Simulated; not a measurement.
# Cu3Au3Sb2, PBE +U: a self-consistent calculation at fixed positions

Program: an electronic-structure code (development build), plane waves with its own PAW datasets. The cell is a known structure type with other elements put in, then strained and with its atoms displaced. It was generated, and needn't be a real material.

## Input

Lengths are in Å, energies in eV and positions fractional. Keys for the starting density, mixing and convergence are left out.

```yaml
crystal:
  lattice:
    - [2.785431, 4.940732, 0.053318]
    - [-2.773221, 4.933682, 0.031656]
    - [-2.752982, 1.69726, 6.352843]
  atoms:
    - { symbol: Cu, position: [0.516817, 0.001913, 0.563245] }
    - { symbol: Cu, position: [0.079543, 0.83841, 0.245107] }
    - { symbol: Cu, position: [0.858769, 0.235116, 0.766422] }
    - { symbol: Au, position: [0.502774, 0.468421, 0.036597] }
    - { symbol: Au, position: [0.051911, 0.479784, 0.023911] }
    - { symbol: Au, position: [0.47132, 0.005204, 0.028661] }
    - { symbol: Sb, position: [0.23294, 0.490979, 0.756153] }
    - { symbol: Sb, position: [0.777781, 0.49168, 0.234033] }
kpoints:
  mp_grid: { grid: [4, 4, 3], shift: [0.0, 0.0, 0.5] }
magnetization:
  spin_polarized: true
  magnetic_field: 26.79
scf:
  occupations: { method: gaussian, width: 0.0153 }
hamiltonian:
  pseudopotentials: { kind: paw }
  xc: pbe
  hubbard:
    projectors: all-electron-ortho-atomic
    sites: [{ species: Cu, l: d, u_eff: 3.83 }]
basis:
  ecutwfc: 420
```

## Result

- Free energy: -72277.0107 eV per cell, -9034.6263 eV per atom (its zero depends on the PAW datasets)
- Energy extrapolated to zero smearing: -72277.0104 eV per cell
- Valence electrons: 144
- k-points at the start of the run: 26
- Spin: collinear, with every site's spin moment under 0.01 μB

Electrons near each atom are the smooth valence density's integral over a sphere (radii in Å: Cu 1.40, Au 1.40, Sb 1.40). The spheres may overlap, only waves up to 11 Å⁻¹ are summed, and the values aren't ionic charges.

| Atom | Electrons |
|---|---|
| Cu 1 | 17.91 |
| Cu 2 | 18.04 |
| Cu 3 | 18.03 |
| Au 4 | 18.39 |
| Au 5 | 18.90 |
| Au 6 | 18.52 |
| Sb 7 | 14.02 |
| Sb 8 | 14.33 |

Long-wave Fourier components of the smooth valence density, as its integral over the cell times exp(-iG·r), in electrons:

| h k l | d, Å | Re | Im |
|---|---|---|---|
| 0 0 1 | 6.349 | 37.4 | -2.56 |
| 1 1 0 | 4.759 | -6.59 | 4.38 |
| 1 0 0 | 4.716 | -3.99 | -0.72 |
| 0 1 1 | 4.692 | -1.27 | -4.42 |
| 1 1 1 | 4.414 | -3.10 | -5.91 |
| 0 1 0 | 4.311 | -10.2 | -9.12 |
| 1 0 -1 | 4.295 | 2.24 | 0.43 |
| 1 0 1 | 3.423 | 1.21 | -13.1 |
| 1 1 -1 | 3.398 | 6.19 | 5.66 |
| 0 1 2 | 3.397 | 11.0 | -6.44 |
| 0 0 2 | 3.174 | -3.22 | -23.1 |
| 1 1 2 | 3.041 | -41.9 | 19.0 |
| 0 1 -1 | 2.990 | -51.4 | -6.63 |
| 1 0 -2 | 2.974 | -43.8 | -25.2 |

This state isn't known to be the ground state.
